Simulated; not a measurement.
# O4K2F2S2, Hartree-Fock: a self-consistent calculation at fixed positions

Program: an electronic-structure code (development build), plane waves with its own PAW datasets. The cell is strained, with displaced atoms. It was generated, and needn't be a real material.

## Input

Lengths are in Å, energies in eV and positions fractional. Keys for the starting density, mixing and convergence are left out.

```yaml
crystal:
  lattice:
    - [7.069341, -0.01111, 0.008241]
    - [-0.009037, 5.685463, -9.0e-06]
    - [-1.435129, 0.002257, 4.501629]
  atoms:
    - { symbol: O, position: [0.684356, 0.032525, 0.342427] }
    - { symbol: O, position: [0.31913, 0.525753, 0.670886] }
    - { symbol: O, position: [0.323142, 0.972624, 0.695846] }
    - { symbol: O, position: [0.695442, 0.45074, 0.323507] }
    - { symbol: K, position: [0.313546, 0.235549, 0.177972] }
    - { symbol: K, position: [0.693387, 0.768451, 0.839401] }
    - { symbol: F, position: [0.886778, 0.244754, 0.737534] }
    - { symbol: F, position: [0.126135, 0.754106, 0.201678] }
    - { symbol: S, position: [0.834569, 0.240064, 0.404049] }
    - { symbol: S, position: [0.177103, 0.749421, 0.599743] }
kpoints:
  mp_grid: { grid: [2, 2, 3], shift: [0, 0, 0] }
magnetization:
  spin_polarized: false
scf:
  occupations: { method: fermi_dirac, width: 0.0233 }
hamiltonian:
  pseudopotentials: { kind: paw }
  xc: hf
basis:
  ecutwfc: 420
```

## Result

The hybrid ran on the mesh above. Its free energy and density were then corrected to a 3×3×4 mesh, by adding the change that a PBE run showed between the two meshes.

- Free energy: -8656.1592 eV per cell, -865.6159 eV per atom (its zero depends on the PAW datasets)
- Valence electrons: 68
- k-points at the start of the run: 8
- Spin: not polarised

Electrons near each atom are the smooth valence density's integral over a sphere (radii in Å: O 0.95, K 1.40, F 0.96, S 1.32). The spheres may overlap, only waves up to 11 Å⁻¹ are summed, and the values aren't ionic charges.

| Atom | Electrons |
|---|---|
| O 1 | 5.93 |
| O 2 | 5.82 |
| O 3 | 5.81 |
| O 4 | 5.95 |
| K 5 | 7.82 |
| K 6 | 7.81 |
| F 7 | 6.99 |
| F 8 | 6.80 |
| S 9 | 8.17 |
| S 10 | 6.51 |

Long-wave Fourier components of the smooth valence density, as its integral over the cell times exp(-iG·r), in electrons:

| h k l | d, Å | Re | Im |
|---|---|---|---|
| 1 0 0 | 6.738 | -0.78 | -0.09 |
| 0 1 0 | 5.685 | 2.30 | -0.97 |
| 0 0 1 | 4.503 | -8.01 | 0.23 |
| 1 0 -1 | 4.411 | -2.66 | -1.96 |
| 1 -1 0 | 4.352 | -7.31 | 0.51 |
| 1 1 0 | 4.339 | 6.08 | 0.39 |
| 0 1 1 | 3.530 | -5.04 | 3.90 |
| 0 1 -1 | 3.530 | 6.25 | 2.91 |
| 1 -1 -1 | 3.489 | 22.6 | -3.24 |
| 1 1 -1 | 3.482 | -20.6 | 0.99 |
| 2 0 0 | 3.369 | -23.2 | 1.32 |
| 1 0 1 | 3.310 | 2.17 | -2.03 |
| 2 0 -1 | 3.202 | 18.3 | -3.44 |
| 2 -1 0 | 2.902 | -18.4 | 0.36 |

This state isn't known to be the ground state.
